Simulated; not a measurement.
# Co4As4Se4, PBE: a self-consistent calculation at fixed positions

Program: an electronic-structure code (development build), plane waves with its own PAW datasets. The cell is a known structure type with other elements put in, at an estimated volume. It was generated, and needn't be a real material.

## Input

Lengths are in Å, energies in eV and positions fractional. Keys for the starting density, mixing and convergence are left out.

```yaml
crystal:
  lattice:
    - [5.911941, 0.0, 0.0]
    - [0.0, 5.911941, 0.0]
    - [0.0, 0.0, 5.911941]
  atoms:
    - { symbol: Co, position: [0.0001, 0.0001, 0.0001] }
    - { symbol: Co, position: [0.4999, 0.9999, 0.5001] }
    - { symbol: Co, position: [0.5001, 0.4999, 0.9999] }
    - { symbol: Co, position: [0.9999, 0.5001, 0.4999] }
    - { symbol: As, position: [0.6208, 0.6208, 0.6208] }
    - { symbol: As, position: [0.8792, 0.3792, 0.1208] }
    - { symbol: As, position: [0.1208, 0.8792, 0.3792] }
    - { symbol: As, position: [0.3792, 0.1208, 0.8792] }
    - { symbol: Se, position: [0.3789, 0.3789, 0.3789] }
    - { symbol: Se, position: [0.1211, 0.6211, 0.8789] }
    - { symbol: Se, position: [0.8789, 0.1211, 0.6211] }
    - { symbol: Se, position: [0.6211, 0.8789, 0.1211] }
kpoints:
  mp_grid: { grid: [3, 3, 3], shift: [0.0, 0.0, 0.0] }
magnetization:
  spin_polarized: false
scf:
  occupations: { method: fermi_dirac }
  lower_state_search: "off"
hamiltonian:
  pseudopotentials: { kind: paw }
  xc: pbe
basis:
  ecutwfc: 420
```

## Result

- Free energy: -61809.3245 eV per cell, -5150.7770 eV per atom (its zero depends on the PAW datasets)
- Energy extrapolated to zero smearing: -61809.3044 eV per cell
- Valence electrons: 192
- k-points at the start of the run: 4
- Spin: not polarised

Electrons near each atom are the smooth valence density's integral over a sphere (radii in Å: Co 1.39, As 1.40, Se 1.40). The spheres may overlap, only waves up to 11 Å⁻¹ are summed, and the values aren't ionic charges.

| Atom | Electrons |
|---|---|
| Co 1 | 16.92 |
| Co 2 | 16.92 |
| Co 3 | 16.92 |
| Co 4 | 16.92 |
| As 5 | 14.05 |
| As 6 | 14.05 |
| As 7 | 14.05 |
| As 8 | 14.05 |
| Se 9 | 15.11 |
| Se 10 | 15.11 |
| Se 11 | 15.11 |
| Se 12 | 15.11 |

Long-wave Fourier components of the smooth valence density, as its integral over the cell times exp(-iG·r), in electrons:

| h k l | d, Å | Re | Im |
|---|---|---|---|
| 0 1 1 | 4.180 | 0.00 | 1.75 |
| 0 1 -1 | 4.180 | 0.00 | 1.75 |
| 1 0 1 | 4.180 | 0.00 | 1.75 |
| 1 0 -1 | 4.180 | 0.00 | -1.75 |
| 1 1 0 | 4.180 | 0.00 | 1.75 |
| 1 -1 0 | 4.180 | 0.00 | 1.75 |
| 1 1 1 | 3.413 | 19.4 | 1.27 |
| 1 1 -1 | 3.413 | 19.4 | -1.27 |
| 1 -1 1 | 3.413 | 19.4 | -1.27 |
| 1 -1 -1 | 3.413 | 19.4 | 1.27 |
| 0 0 2 | 2.956 | 54.3 | 0.00 |
| 0 2 0 | 2.956 | 54.3 | 0.00 |
| 2 0 0 | 2.956 | 54.3 | 0.00 |
| 0 1 2 | 2.644 | 0.00 | -2.39 |

This state isn't known to be the ground state.
